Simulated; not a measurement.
# Tl2As2Cd2S2, BLYP: a self-consistent calculation at fixed positions

Program: an electronic-structure code (development build), plane waves with its own PAW datasets. The cell is a known structure type with other elements put in, then strained and with its atoms displaced. It was generated, and needn't be a real material.

## Input

Lengths are in Å, energies in eV and positions fractional. Keys for the starting density, mixing and convergence are left out.

```yaml
crystal:
  lattice:
    - [4.331543, 0.015472, 0.016548]
    - [0.015472, 4.336509, 0.019689]
    - [0.036215, 0.04309, 9.500093]
  atoms:
    - { symbol: Tl, position: [0.258194, 0.234492, 0.120589] }
    - { symbol: Tl, position: [0.7537, 0.749208, 0.872229] }
    - { symbol: As, position: [0.239868, 0.244834, 0.69478] }
    - { symbol: As, position: [0.785295, 0.747831, 0.305215] }
    - { symbol: Cd, position: [0.737803, 0.287647, 0.511086] }
    - { symbol: Cd, position: [0.262752, 0.774804, 0.505466] }
    - { symbol: S, position: [0.716097, 0.25045, 0.010087] }
    - { symbol: S, position: [0.260572, 0.76504, 0.000398] }
kpoints:
  mp_grid: { grid: [4, 4, 2], shift: [0.0, 0.0, 0.5] }
magnetization:
  spin_polarized: false
scf:
  occupations: { method: fermi_dirac }
  lower_state_search: "off"
hamiltonian:
  pseudopotentials: { kind: paw }
  xc: blyp
total_charge: 1
basis:
  ecutwfc: 420
```

## Result

- Free energy: -51035.8300 eV per cell, -6379.4788 eV per atom (its zero depends on the PAW datasets)
- Energy extrapolated to zero smearing: -51035.7553 eV per cell
- Valence electrons: 107
- k-points at the start of the run: 16
- Spin: not polarised

Electrons near each atom are the smooth valence density's integral over a sphere (radii in Å: Tl 1.40, As 1.40, Cd 1.40, S 1.32). The spheres may overlap, only waves up to 11 Å⁻¹ are summed, and the values aren't ionic charges.

| Atom | Electrons |
|---|---|
| Tl 1 | 11.56 |
| Tl 2 | 11.40 |
| As 3 | 13.78 |
| As 4 | 13.70 |
| Cd 5 | 18.70 |
| Cd 6 | 18.69 |
| S 7 | 5.59 |
| S 8 | 5.55 |

Long-wave Fourier components of the smooth valence density, as its integral over the cell times exp(-iG·r), in electrons:

| h k l | d, Å | Re | Im |
|---|---|---|---|
| 0 0 1 | 9.500 | -19.7 | 2.02 |
| 0 0 2 | 4.750 | 22.8 | -4.03 |
| 0 1 0 | 4.336 | 0.17 | 0.31 |
| 1 0 0 | 4.331 | -0.47 | -0.33 |
| 0 1 1 | 3.958 | 12.0 | -0.77 |
| 1 0 1 | 3.952 | 9.10 | -1.56 |
| 0 1 -1 | 3.931 | -7.85 | -0.23 |
| 1 0 -1 | 3.930 | -8.91 | 1.14 |
| 0 1 2 | 3.217 | -30.4 | -1.08 |
| 1 0 2 | 3.213 | -31.9 | 1.23 |
| 1 0 -2 | 3.188 | 21.2 | -2.54 |
| 0 1 -2 | 3.188 | 28.3 | 0.42 |
| 0 0 3 | 3.167 | -14.1 | 3.04 |
| 1 1 0 | 3.075 | -1.99 | -4.31 |

This state isn't known to be the ground state.
